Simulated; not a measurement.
# Cd2P2Se6, PBE: a self-consistent calculation at fixed positions

Program: an electronic-structure code (development build), plane waves with its own PAW datasets. The cell is a known structure type with other elements put in, then strained and with its atoms displaced. It was generated, and needn't be a real material.

## Input

Lengths are in Å, energies in eV and positions fractional. Keys for the starting density, mixing and convergence are left out.

```yaml
crystal:
  lattice:
    - [3.213444, 5.510905, 0.012179]
    - [-3.136205, 5.46631, -0.012071]
    - [-3.136639, 1.8073, 6.714464]
  atoms:
    - { symbol: Cd, position: [0.335564, 0.336299, 0.984727] }
    - { symbol: Cd, position: [0.6732, 0.657932, 0.013924] }
    - { symbol: P, position: [0.066117, 0.888484, 0.165734] }
    - { symbol: P, position: [0.936929, 0.11737, 0.824217] }
    - { symbol: Se, position: [0.772996, 0.133233, 0.264428] }
    - { symbol: Se, position: [0.101789, 0.50146, 0.264535] }
    - { symbol: Se, position: [0.381057, 0.845151, 0.263882] }
    - { symbol: Se, position: [0.226241, 0.863527, 0.74465] }
    - { symbol: Se, position: [0.912055, 0.477585, 0.752868] }
    - { symbol: Se, position: [0.615305, 0.146197, 0.740557] }
kpoints:
  mp_grid: { grid: [4, 4, 3], shift: [0.0, 0.5, 0.5] }
magnetization:
  spin_polarized: false
scf:
  occupations: { method: fermi_dirac }
  lower_state_search: "off"
hamiltonian:
  pseudopotentials: { kind: paw }
  xc: pbe
basis:
  ecutwfc: 420
```

## Result

- Free energy: -50836.1978 eV per cell, -5083.6198 eV per atom (its zero depends on the PAW datasets)
- Energy extrapolated to zero smearing: -50836.1978 eV per cell
- Valence electrons: 146
- k-points at the start of the run: 24
- Spin: not polarised

Electrons near each atom are the smooth valence density's integral over a sphere (radii in Å: Cd 1.40, P 1.39, Se 1.40). The spheres may overlap, only waves up to 11 Å⁻¹ are summed, and the values aren't ionic charges.

| Atom | Electrons |
|---|---|
| Cd 1 | 18.67 |
| Cd 2 | 18.67 |
| P 3 | 5.61 |
| P 4 | 5.81 |
| Se 5 | 15.18 |
| Se 6 | 15.16 |
| Se 7 | 15.33 |
| Se 8 | 15.28 |
| Se 9 | 15.30 |
| Se 10 | 15.27 |

Long-wave Fourier components of the smooth valence density, as the integral over the cell of the density times exp(-iG·r), in electrons:

| h k l | d, Å | Re | Im |
|---|---|---|---|
| 0 0 1 | 6.726 | 35.0 | 0.36 |
| 1 0 0 | 5.342 | -3.92 | -0.83 |
| 1 1 0 | 5.296 | -5.30 | -0.09 |
| 0 1 1 | 5.264 | -6.60 | 0.46 |
| 1 0 -1 | 4.836 | -6.93 | 0.22 |
| 1 1 1 | 4.821 | -10.1 | -1.34 |
| 0 1 0 | 4.817 | -6.15 | -1.57 |
| 1 0 1 | 3.739 | -17.4 | 1.14 |
| 1 1 -1 | 3.714 | -16.2 | -0.36 |
| 0 1 2 | 3.694 | -17.1 | -0.64 |
| 0 0 2 | 3.363 | -43.0 | 4.57 |
| 0 1 -1 | 3.256 | -22.2 | -0.52 |
| 1 1 2 | 3.251 | -21.8 | -0.52 |
| 1 0 -2 | 3.250 | -24.4 | -0.07 |

This state isn't known to be the ground state.
